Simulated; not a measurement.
# SrSi2, a composed functional: a self-consistent calculation at fixed positions

Program: an electronic-structure code (development build), plane waves with its own PAW datasets. The cell is a known structure type with other elements put in, at an estimated volume. It was generated, and needn't be a real material.

## Input

Lengths are in Å, energies in eV and positions fractional. Keys for the starting density, mixing and convergence are left out.

```yaml
crystal:
  lattice:
    - [3.95933, 0.0, 0.0]
    - [-1.979665, 3.428883, 0.0]
    - [0.0, 0.0, 5.347667]
  atoms:
    - { symbol: Sr, position: [0.0, 0.0, 0.0] }
    - { symbol: Si, position: [0.3333, 0.6667, 0.4] }
    - { symbol: Si, position: [0.6667, 0.3333, 0.6] }
kpoints:
  mp_grid: { grid: [5, 5, 4], shift: [0.0, 0.0, 0.0] }
magnetization:
  spin_polarized: false
scf:
  occupations: { method: fermi_dirac }
  lower_state_search: "off"
hamiltonian:
  pseudopotentials: { kind: paw }
  xc: { exchange: r2scan, correlation: pbesol }
basis:
  ecutwfc: 500
```

## Result

- Free energy: -4845.8262 eV per cell, -1615.2754 eV per atom (its zero depends on the PAW datasets)
- Energy extrapolated to zero smearing: -4845.8229 eV per cell
- Valence electrons: 18
- k-points at the start of the run: 33
- Spin: not polarised

Electrons near each atom are the smooth valence density's integral over a sphere (radii in Å: Sr 1.40, Si 1.40). The spheres may overlap, only waves up to 11 Å⁻¹ are summed, and the values aren't ionic charges.

| Atom | Electrons |
|---|---|
| Sr 1 | 8.07 |
| Si 2 | 3.31 |
| Si 3 | 3.31 |

Long-wave Fourier components of the smooth valence density, as the integral over the cell of the density times exp(-iG·r), in electrons:

| h k l | d, Å | Re | Im |
|---|---|---|---|
| 0 0 1 | 5.348 | 3.03 | 0.00 |
| 0 1 0 | 3.429 | 3.72 | 0.00 |
| 1 0 0 | 3.429 | 3.72 | 0.00 |
| 1 -1 0 | 3.429 | 3.71 | 0.00 |
| 0 1 1 | 2.886 | 6.24 | 0.00 |
| 0 1 -1 | 2.886 | 4.08 | 0.00 |
| 1 0 1 | 2.886 | 4.08 | 0.00 |
| 1 0 -1 | 2.886 | 6.24 | 0.00 |
| 1 -1 1 | 2.886 | 6.24 | 0.00 |
| 1 -1 -1 | 2.886 | 4.08 | 0.00 |
| 0 0 2 | 2.674 | 4.29 | 0.00 |
| 0 1 2 | 2.108 | 2.69 | 0.00 |
| 0 1 -2 | 2.108 | 2.73 | 0.00 |
| 1 0 2 | 2.108 | 2.73 | 0.00 |

This state isn't known to be the ground state.
